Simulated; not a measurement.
# Cl20Pa4, r2SCAN: a self-consistent calculation at fixed positions

Program: an electronic-structure code (development build), plane waves with its own PAW datasets. The cell is disordered. It was generated, and needn't be a real material.

## Input

Lengths are in Å, energies in eV and positions fractional. Keys for the starting density, mixing and convergence are left out.

```yaml
crystal:
  lattice:
    - [9.613812, -1.140933, -1.453015]
    - [-1.205252, 10.704442, 1.777952]
    - [-0.778845, -0.753802, 7.989497]
  atoms:
    - { symbol: Cl, position: [0.730172, 0.913583, 0.014734] }
    - { symbol: Cl, position: [0.067993, 0.836831, 0.582889] }
    - { symbol: Cl, position: [0.002431, 0.585381, 0.755395] }
    - { symbol: Cl, position: [0.944384, 0.181533, 0.267739] }
    - { symbol: Cl, position: [0.070249, 0.340766, 0.688831] }
    - { symbol: Cl, position: [0.921685, 0.10602, 0.842868] }
    - { symbol: Cl, position: [0.929671, 0.808911, 0.876425] }
    - { symbol: Cl, position: [0.535447, 0.041207, 0.745234] }
    - { symbol: Cl, position: [0.843262, 0.653646, 0.346952] }
    - { symbol: Cl, position: [0.079632, 0.52263, 0.399383] }
    - { symbol: Cl, position: [0.701663, 0.228807, 0.00129] }
    - { symbol: Cl, position: [0.31769, 0.003522, 0.423593] }
    - { symbol: Cl, position: [0.769828, 0.345874, 0.681079] }
    - { symbol: Cl, position: [0.783232, 0.365983, 0.320643] }
    - { symbol: Cl, position: [0.35637, 0.358785, 0.618632] }
    - { symbol: Cl, position: [0.134423, 0.114111, 0.580101] }
    - { symbol: Cl, position: [0.438907, 0.900514, 0.078698] }
    - { symbol: Cl, position: [0.727176, 0.504824, 0.995021] }
    - { symbol: Cl, position: [0.04858, 0.385424, 0.0354] }
    - { symbol: Cl, position: [0.698307, 0.594503, 0.639124] }
    - { symbol: Pa, position: [0.311322, 0.190499, 0.023364] }
    - { symbol: Pa, position: [0.419343, 0.563051, 0.24513] }
    - { symbol: Pa, position: [0.718992, 0.919659, 0.468138] }
    - { symbol: Pa, position: [0.380104, 0.698873, 0.718629] }
kpoints:
  mp_grid: { grid: [2, 2, 3], shift: [0.5, 0.0, 0.0] }
magnetization:
  spin_polarized: false
scf:
  occupations: { method: fermi_dirac }
  lower_state_search: "off"
hamiltonian:
  pseudopotentials: { kind: paw }
  xc: r2scan
basis:
  ecutwfc: 500
```

## Result

- Free energy: -76293.1648 eV per cell, -3178.8819 eV per atom (its zero depends on the PAW datasets)
- Energy extrapolated to zero smearing: -76292.1976 eV per cell
- Valence electrons: 192
- k-points at the start of the run: 6
- Spin: not polarised

Electrons near each atom are the smooth valence density's integral over a sphere (radii in Å: Cl 1.28, Pa 1.40). The spheres may overlap, only waves up to 11 Å⁻¹ are summed, and the values aren't ionic charges.

| Atom | Electrons |
|---|---|
| Cl 1 | 6.01 |
| Cl 2 | 6.00 |
| Cl 3 | 5.96 |
| Cl 4 | 6.00 |
| Cl 5 | 5.93 |
| Cl 6 | 6.01 |
| Cl 7 | 5.96 |
| Cl 8 | 6.04 |
| Cl 9 | 6.00 |
| Cl 10 | 6.01 |
| Cl 11 | 5.95 |
| Cl 12 | 6.05 |
| Cl 13 | 5.93 |
| Cl 14 | 5.92 |
| Cl 15 | 6.07 |
| Cl 16 | 5.98 |
| Cl 17 | 6.10 |
| Cl 18 | 5.95 |
| Cl 19 | 6.00 |
| Cl 20 | 6.01 |
| Pa 21 | 9.38 |
| Pa 22 | 9.41 |
| Pa 23 | 9.35 |
| Pa 24 | 9.38 |

Long-wave Fourier components of the smooth valence density, as its integral over the cell times exp(-iG·r), in electrons:

| h k l | d, Å | Re | Im |
|---|---|---|---|
| 0 1 0 | 10.577 | -5.35 | -5.33 |
| 1 0 0 | 9.257 | 9.42 | 11.9 |
| 1 -1 0 | 7.955 | -2.87 | 10.2 |
| 0 0 1 | 7.842 | -5.55 | 16.9 |
| 1 0 -1 | 6.756 | -10.2 | -0.49 |
| 0 1 1 | 6.375 | 1.49 | -9.07 |
| 1 1 0 | 6.272 | -13.2 | -12.2 |
| 1 -1 -1 | 6.270 | -8.80 | 4.13 |
| 0 1 -1 | 6.226 | 6.56 | -16.4 |
| 1 0 1 | 5.427 | -5.19 | 13.3 |
| 0 2 0 | 5.288 | 6.99 | -0.74 |
| 1 1 -1 | 5.252 | 3.55 | 1.64 |
| 1 -2 0 | 5.143 | 2.61 | 1.25 |
| 1 -1 1 | 5.085 | -0.39 | 1.56 |

This state isn't known to be the ground state.
